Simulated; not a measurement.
# P2Cu3K3, PBE: a self-consistent calculation at fixed positions

Program: an electronic-structure code (development build), plane waves with its own PAW datasets. The cell is disordered. It was generated, and needn't be a real material.

## Input

Lengths are in Å, energies in eV and positions fractional. Keys for the starting density, mixing and convergence are left out.

```yaml
crystal:
  lattice:
    - [6.141169, 0.552529, 0.190931]
    - [0.524699, 5.899594, -0.617344]
    - [-0.388988, -0.698177, 5.986953]
  atoms:
    - { symbol: P, position: [0.19447, 0.00086, 0.032876] }
    - { symbol: P, position: [0.970778, 0.627718, 0.568022] }
    - { symbol: Cu, position: [0.144646, 0.906001, 0.414964] }
    - { symbol: Cu, position: [0.884167, 0.274035, 0.314131] }
    - { symbol: Cu, position: [0.690017, 0.724829, 0.270512] }
    - { symbol: K, position: [0.729079, 0.051674, 0.844013] }
    - { symbol: K, position: [0.122693, 0.498019, 0.992009] }
    - { symbol: K, position: [0.39936, 0.320191, 0.458682] }
kpoints:
  mp_grid: { grid: [3, 3, 3], shift: [0.0, 0.5, 0.0] }
magnetization:
  spin_polarized: false
scf:
  occupations: { method: fermi_dirac }
  lower_state_search: "off"
hamiltonian:
  pseudopotentials: { kind: paw }
  xc: pbe
basis:
  ecutwfc: 420
```

## Result

- Free energy: -25998.0153 eV per cell, -3249.7519 eV per atom (its zero depends on the PAW datasets)
- Energy extrapolated to zero smearing: -25997.9907 eV per cell
- Valence electrons: 94
- k-points at the start of the run: 14
- Spin: not polarised

Electrons near each atom are the smooth valence density's integral over a sphere (radii in Å: P 1.39, Cu 1.40, K 1.40). The spheres may overlap, only waves up to 11 Å⁻¹ are summed, and the values aren't ionic charges.

| Atom | Electrons |
|---|---|
| P 1 | 4.26 |
| P 2 | 4.37 |
| Cu 3 | 18.27 |
| Cu 4 | 18.31 |
| Cu 5 | 18.10 |
| K 6 | 7.89 |
| K 7 | 7.96 |
| K 8 | 7.91 |

Long-wave Fourier components of the smooth valence density, as its integral over the cell times exp(-iG·r), in electrons:

| h k l | d, Å | Re | Im |
|---|---|---|---|
| 1 0 0 | 6.076 | 21.4 | 8.89 |
| 0 0 1 | 5.888 | -19.6 | -37.2 |
| 0 1 0 | 5.723 | 6.86 | 3.57 |
| 0 1 -1 | 4.643 | -10.6 | -3.22 |
| 1 1 0 | 4.566 | 4.10 | -11.4 |
| 1 0 -1 | 4.240 | -17.0 | 12.7 |
| 1 0 1 | 4.217 | 6.37 | -4.29 |
| 1 1 -1 | 3.968 | 13.6 | 10.6 |
| 1 -1 0 | 3.855 | 2.21 | -0.32 |
| 0 1 1 | 3.717 | -1.21 | 0.56 |
| 1 -1 1 | 3.462 | -6.80 | 9.14 |
| 1 1 1 | 3.331 | -40.1 | 6.49 |
| 2 0 0 | 3.038 | -15.5 | -11.8 |
| 1 -1 -1 | 3.031 | -5.95 | 24.7 |

This state isn't known to be the ground state.
